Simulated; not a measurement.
# NaI, r2SCAN: a self-consistent calculation at fixed positions

Program: an electronic-structure code (development build), plane waves with its own PAW datasets. The cell is a known structure type with other elements put in, at an estimated volume. It was generated, and needn't be a real material.

## Input

Lengths are in Å, energies in eV and positions fractional. Keys for the starting density, mixing and convergence are left out.

```yaml
crystal:
  lattice:
    - [0.0, 3.324847, 3.324847]
    - [3.324847, 0.0, 3.324847]
    - [3.324847, 3.324847, 0.0]
  atoms:
    - { symbol: Na, position: [0.0, 0.0, 0.0] }
    - { symbol: I, position: [0.5, 0.5, 0.5] }
kpoints:
  mp_grid: { grid: [5, 5, 5], shift: [0.0, 0.0, 0.0] }
magnetization:
  spin_polarized: false
scf:
  occupations: { method: gaussian, width: 0.2439 }
  lower_state_search: "off"
hamiltonian:
  pseudopotentials: { kind: paw }
  xc: r2scan
basis:
  ecutwfc: 500
```

## Result

- Free energy: -9019.5797 eV per cell, -4509.7898 eV per atom (its zero depends on the PAW datasets)
- Energy extrapolated to zero smearing: -9019.5797 eV per cell
- Valence electrons: 26
- k-points at the start of the run: 10
- Spin: not polarised

Electrons near each atom are the smooth valence density's integral over a sphere (radii in Å: Na 1.40, I 1.40). The spheres may overlap, only waves up to 11 Å⁻¹ are summed, and the values aren't ionic charges.

| Atom | Electrons |
|---|---|
| Na 1 | 8.15 |
| I 2 | 15.14 |

Long-wave Fourier components of the smooth valence density, as its integral over the cell times exp(-iG·r), in electrons:

| h k l | d, Å | Re | Im |
|---|---|---|---|
| 0 0 1 | 3.839 | -4.98 | 0.00 |
| 0 1 0 | 3.839 | -4.98 | 0.00 |
| 1 0 0 | 3.839 | -4.98 | 0.00 |
| 1 1 1 | 3.839 | -4.98 | 0.00 |
| 0 1 1 | 3.325 | 17.9 | 0.00 |
| 1 0 1 | 3.325 | 17.9 | 0.00 |
| 1 1 0 | 3.325 | 17.9 | 0.00 |
| 0 1 -1 | 2.351 | 13.8 | 0.00 |
| 1 0 -1 | 2.351 | 13.8 | 0.00 |
| 1 1 2 | 2.351 | 13.8 | 0.00 |
| 1 2 1 | 2.351 | 13.8 | 0.00 |
| 1 -1 0 | 2.351 | 13.8 | 0.00 |
| 2 1 1 | 2.351 | 13.8 | 0.00 |
| 0 1 2 | 2.005 | -1.08 | 0.00 |

This state isn't known to be the ground state.
